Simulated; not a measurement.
# Cd6Nb2, a composed functional: a self-consistent calculation at fixed positions

Program: an electronic-structure code (development build), plane waves with its own PAW datasets. The cell is strained, with displaced atoms. It was generated, and needn't be a real material.

## Input

Lengths are in Å, energies in eV and positions fractional. Keys for the starting density, mixing and convergence are left out.

```yaml
crystal:
  lattice:
    - [8.816067, -0.001597, -0.166628]
    - [-0.000798, 4.311348, 0.090377]
    - [-0.083314, 0.090377, 4.25259]
  atoms:
    - { symbol: Cd, position: [0.011661, 0.510168, 0.519028] }
    - { symbol: Cd, position: [0.507776, 0.474047, 0.532836] }
    - { symbol: Cd, position: [0.251155, 0.93224, 0.556467] }
    - { symbol: Cd, position: [0.761581, 0.021246, 0.461965] }
    - { symbol: Cd, position: [0.26971, 0.453136, 0.009886] }
    - { symbol: Cd, position: [0.745589, 0.484167, 0.013243] }
    - { symbol: Nb, position: [0.994869, 0.030903, 0.007143] }
    - { symbol: Nb, position: [0.502877, 0.020891, 0.979488] }
kpoints:
  mp_grid: { grid: [1, 3, 3], shift: [0, 0, 0] }
magnetization:
  spin_polarized: false
scf:
  occupations: { method: fermi_dirac, width: 0.0243 }
hamiltonian:
  pseudopotentials: { kind: paw }
  xc: { preset: r2scan0, exx: 0.295 }
basis:
  ecutwfc: 500
```

## Result

The hybrid ran on the mesh above. Its free energy and density were then corrected to a 2×4×4 mesh, by adding the change that an r2SCAN run showed between the two meshes.

- Free energy: -58729.8023 eV per cell, -7341.2253 eV per atom (its zero depends on the PAW datasets)
- Valence electrons: 146
- k-points at the start of the run: 5
- Spin: not polarised

Electrons near each atom are the smooth valence density's integral over a sphere (radii in Å: Cd 1.40, Nb 1.40). The spheres may overlap, only waves up to 11 Å⁻¹ are summed, and the values aren't ionic charges.

| Atom | Electrons |
|---|---|
| Cd 1 | 18.88 |
| Cd 2 | 18.93 |
| Cd 3 | 18.88 |
| Cd 4 | 18.90 |
| Cd 5 | 18.89 |
| Cd 6 | 18.90 |
| Nb 7 | 11.02 |
| Nb 8 | 11.10 |

Long-wave Fourier components of the smooth valence density, as its integral over the cell times exp(-iG·r), in electrons:

| h k l | d, Å | Re | Im |
|---|---|---|---|
| 1 0 0 | 8.811 | -1.66 | 0.24 |
| 2 0 0 | 4.406 | -13.6 | 2.01 |
| 0 1 0 | 4.309 | -14.8 | -6.41 |
| 0 0 1 | 4.247 | -12.3 | 5.46 |
| 1 0 -1 | 3.885 | -12.9 | 3.42 |
| 1 1 0 | 3.872 | 8.83 | 4.72 |
| 1 -1 0 | 3.869 | -2.81 | -2.06 |
| 1 0 1 | 3.770 | 5.82 | -2.51 |
| 2 0 -1 | 3.118 | -15.3 | -1.44 |
| 0 1 1 | 3.091 | -13.8 | -10.6 |
| 2 1 0 | 3.082 | -12.2 | 0.99 |
| 2 -1 0 | 3.079 | -14.3 | 5.45 |
| 2 0 1 | 3.001 | -13.1 | 9.25 |
| 0 1 -1 | 2.963 | -9.18 | -8.76 |

This state isn't known to be the ground state.
